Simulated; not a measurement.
# Pd4As4Se4, r2SCAN: a self-consistent calculation at fixed positions

Program: an electronic-structure code (development build), plane waves with its own PAW datasets. The cell is disordered. It was generated, and needn't be a real material.

## Input

Lengths are in Å, energies in eV and positions fractional. Keys for the starting density, mixing and convergence are left out.

```yaml
crystal:
  lattice:
    - [5.844427, -0.399191, -0.535514]
    - [0.631166, 6.913069, 1.172772]
    - [-0.842565, -1.521924, 5.657372]
  atoms:
    - { symbol: Pd, position: [0.835513, 0.351888, 0.635253] }
    - { symbol: Pd, position: [0.752856, 0.463272, 0.163759] }
    - { symbol: Pd, position: [0.56397, 0.739401, 0.471215] }
    - { symbol: Pd, position: [0.624225, 0.07896, 0.250066] }
    - { symbol: As, position: [0.302211, 0.911704, 0.88321] }
    - { symbol: As, position: [0.013158, 0.163219, 0.020367] }
    - { symbol: As, position: [0.737429, 0.793399, 0.943041] }
    - { symbol: As, position: [0.339079, 0.370753, 0.318115] }
    - { symbol: Se, position: [0.050625, 0.966806, 0.473008] }
    - { symbol: Se, position: [0.148988, 0.669306, 0.13075] }
    - { symbol: Se, position: [0.412263, 0.341351, 0.771734] }
    - { symbol: Se, position: [0.153758, 0.618321, 0.5807] }
kpoints:
  mp_grid: { grid: [3, 3, 3], shift: [0.0, 0.0, 0.0] }
magnetization:
  spin_polarized: false
scf:
  occupations: { method: tetrahedron }
  lower_state_search: "off"
hamiltonian:
  pseudopotentials: { kind: paw }
  xc: r2scan
basis:
  ecutwfc: 500
```

## Result

- Free energy: -69309.5807 eV per cell, -5775.7984 eV per atom (its zero depends on the PAW datasets)
- Valence electrons: 196
- k-points at the start of the run: 14
- Spin: not polarised

Electrons near each atom are the smooth valence density's integral over a sphere (radii in Å: Pd 1.40, As 1.40, Se 1.40). The spheres may overlap, only waves up to 11 Å⁻¹ are summed, and the values aren't ionic charges.

| Atom | Electrons |
|---|---|
| Pd 1 | 17.07 |
| Pd 2 | 17.14 |
| Pd 3 | 17.07 |
| Pd 4 | 17.18 |
| As 5 | 13.99 |
| As 6 | 13.82 |
| As 7 | 13.87 |
| As 8 | 13.96 |
| Se 9 | 14.89 |
| Se 10 | 15.02 |
| Se 11 | 14.88 |
| Se 12 | 15.03 |

Long-wave Fourier components of the smooth valence density, as the integral over the cell of the density times exp(-iG·r), in electrons:

| h k l | d, Å | Re | Im |
|---|---|---|---|
| 0 1 0 | 7.000 | -11.0 | 3.81 |
| 0 0 1 | 5.752 | -2.93 | -12.4 |
| 1 0 0 | 5.749 | 1.18 | 0.45 |
| 0 1 -1 | 4.697 | 11.1 | -1.98 |
| 1 0 -1 | 4.579 | -7.74 | 0.74 |
| 1 -1 0 | 4.477 | -6.97 | -0.83 |
| 1 1 0 | 4.409 | 13.4 | 0.36 |
| 0 1 1 | 4.228 | 9.44 | -4.68 |
| 1 1 -1 | 3.966 | -24.4 | -8.11 |
| 1 -1 -1 | 3.710 | -4.32 | -13.0 |
| 1 0 1 | 3.695 | 14.8 | 8.48 |
| 0 2 0 | 3.500 | -7.24 | 16.0 |
| 1 -1 1 | 3.379 | 3.75 | -4.96 |
| 1 1 1 | 3.166 | 3.47 | -5.31 |

This state isn't known to be the ground state.
